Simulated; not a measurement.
# Tl2S4, r2SCAN: a self-consistent calculation at fixed positions

Program: an electronic-structure code (development build), plane waves with its own PAW datasets. The cell is a known structure type with other elements put in, at an estimated volume. It was generated, and needn't be a real material.

## Input

Lengths are in Å, energies in eV and positions fractional. Keys for the starting density, mixing and convergence are left out.

```yaml
crystal:
  lattice:
    - [0.0, 3.919175, 3.919175]
    - [3.919175, 0.0, 3.919175]
    - [3.919175, 3.919175, 0.0]
  atoms:
    - { symbol: Tl, position: [0.0, 0.0, 0.0] }
    - { symbol: Tl, position: [0.25, 0.25, 0.25] }
    - { symbol: S, position: [0.625, 0.625, 0.625] }
    - { symbol: S, position: [0.125, 0.625, 0.625] }
    - { symbol: S, position: [0.625, 0.625, 0.125] }
    - { symbol: S, position: [0.625, 0.125, 0.625] }
kpoints:
  mp_grid: { grid: [4, 4, 4], shift: [0.0, 0.0, 0.0] }
magnetization:
  spin_polarized: false
scf:
  occupations: { method: cold, width: 0.013 }
  lower_state_search: "off"
hamiltonian:
  pseudopotentials: { kind: paw }
  xc: r2scan
basis:
  ecutwfc: 500
```

## Result

- Free energy: -26537.3546 eV per cell, -4422.8924 eV per atom (its zero depends on the PAW datasets)
- Energy extrapolated to zero smearing: -26537.3545 eV per cell
- Valence electrons: 50
- k-points at the start of the run: 8
- Spin: not polarised

Electrons near each atom are the smooth valence density's integral over a sphere (radii in Å: Tl 1.40, S 1.32). The spheres may overlap, only waves up to 11 Å⁻¹ are summed, and the values aren't ionic charges.

| Atom | Electrons |
|---|---|
| Tl 1 | 11.21 |
| Tl 2 | 11.21 |
| S 3 | 5.08 |
| S 4 | 5.08 |
| S 5 | 5.08 |
| S 6 | 5.08 |

Long-wave Fourier components of the smooth valence density, as its integral over the cell times exp(-iG·r), in electrons:

| h k l | d, Å | Re | Im |
|---|---|---|---|
| 0 0 1 | 4.526 | 3.70 | -3.70 |
| 0 1 0 | 4.526 | 3.70 | -3.70 |
| 1 0 0 | 4.526 | 3.70 | -3.70 |
| 1 1 1 | 4.526 | 3.70 | 3.70 |
| 0 1 -1 | 2.771 | 12.4 | 0.00 |
| 1 0 -1 | 2.771 | 12.4 | 0.00 |
| 1 1 2 | 2.771 | 12.4 | 0.00 |
| 1 2 1 | 2.771 | 12.4 | 0.00 |
| 1 -1 0 | 2.771 | 12.4 | 0.00 |
| 2 1 1 | 2.771 | 12.4 | 0.00 |
| 0 1 2 | 2.363 | 7.31 | 7.31 |
| 0 2 1 | 2.363 | 7.31 | 7.31 |
| 1 0 2 | 2.363 | 7.31 | 7.31 |
| 1 1 -1 | 2.363 | 7.31 | -7.31 |

This state isn't known to be the ground state.
